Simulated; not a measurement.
# KZn4P3, r2SCAN: a self-consistent calculation at fixed positions

Program: an electronic-structure code (development build), plane waves with its own PAW datasets. The cell is strained, with displaced atoms. It was generated, and needn't be a real material.

## Input

Lengths are in Å, energies in eV and positions fractional. Keys for the starting density, mixing and convergence are left out.

```yaml
crystal:
  lattice:
    - [4.157776, 0.007299, 0.001163]
    - [-2.072567, 3.606745, 0.008852]
    - [-0.000939, -2.376245, 11.697331]
  atoms:
    - { symbol: K, position: [0.443827, 0.997147, 0.508802] }
    - { symbol: Zn, position: [0.333985, 0.581132, 0.904777] }
    - { symbol: Zn, position: [0.696698, 0.392663, 0.075731] }
    - { symbol: Zn, position: [0.221332, 0.313124, 0.289348] }
    - { symbol: Zn, position: [0.873791, 0.799249, 0.732181] }
    - { symbol: P, position: [0.258951, 0.474774, 0.702199] }
    - { symbol: P, position: [0.734507, 0.488989, 0.276699] }
    - { symbol: P, position: [0.97779, 0.933924, 0.990661] }
kpoints:
  mp_grid: { grid: [5, 5, 2], shift: [0.5, 0.0, 0.0] }
magnetization:
  spin_polarized: false
scf:
  occupations: { method: fermi_dirac }
  lower_state_search: "off"
hamiltonian:
  pseudopotentials: { kind: paw }
  xc: r2scan
basis:
  ecutwfc: 500
```

## Result

- Free energy: -17123.6629 eV per cell, -2140.4579 eV per atom (its zero depends on the PAW datasets)
- Energy extrapolated to zero smearing: -17123.6612 eV per cell
- Valence electrons: 72
- k-points at the start of the run: 26
- Spin: not polarised

Electrons near each atom are the smooth valence density's integral over a sphere (radii in Å: K 1.40, Zn 1.40, P 1.39). The spheres may overlap, only waves up to 11 Å⁻¹ are summed, and the values aren't ionic charges.

| Atom | Electrons |
|---|---|
| K 1 | 7.84 |
| Zn 2 | 11.21 |
| Zn 3 | 11.22 |
| Zn 4 | 11.62 |
| Zn 5 | 11.31 |
| P 6 | 4.66 |
| P 7 | 4.98 |
| P 8 | 4.50 |

Long-wave Fourier components of the smooth valence density, as the integral over the cell of the density times exp(-iG·r), in electrons:

| h k l | d, Å | Re | Im |
|---|---|---|---|
| 0 0 1 | 11.704 | 9.84 | 2.11 |
| 0 0 2 | 5.852 | -5.62 | 2.63 |
| 0 0 3 | 3.901 | 9.26 | 0.14 |
| 1 0 0 | 3.591 | -2.99 | -3.35 |
| 0 1 -1 | 3.590 | 7.09 | -4.67 |
| 1 -1 0 | 3.580 | 10.5 | -1.33 |
| 0 1 0 | 3.540 | -12.7 | -0.34 |
| 1 0 -1 | 3.533 | 2.17 | 1.72 |
| 1 -1 1 | 3.523 | -2.53 | 2.48 |
| 1 0 1 | 3.341 | -1.94 | 8.55 |
| 0 1 -2 | 3.333 | 8.01 | 2.38 |
| 1 -1 -1 | 3.331 | 6.37 | -2.24 |
| 0 1 1 | 3.218 | -35.1 | 5.80 |
| 1 0 -2 | 3.206 | -30.1 | 3.31 |

This state isn't known to be the ground state.
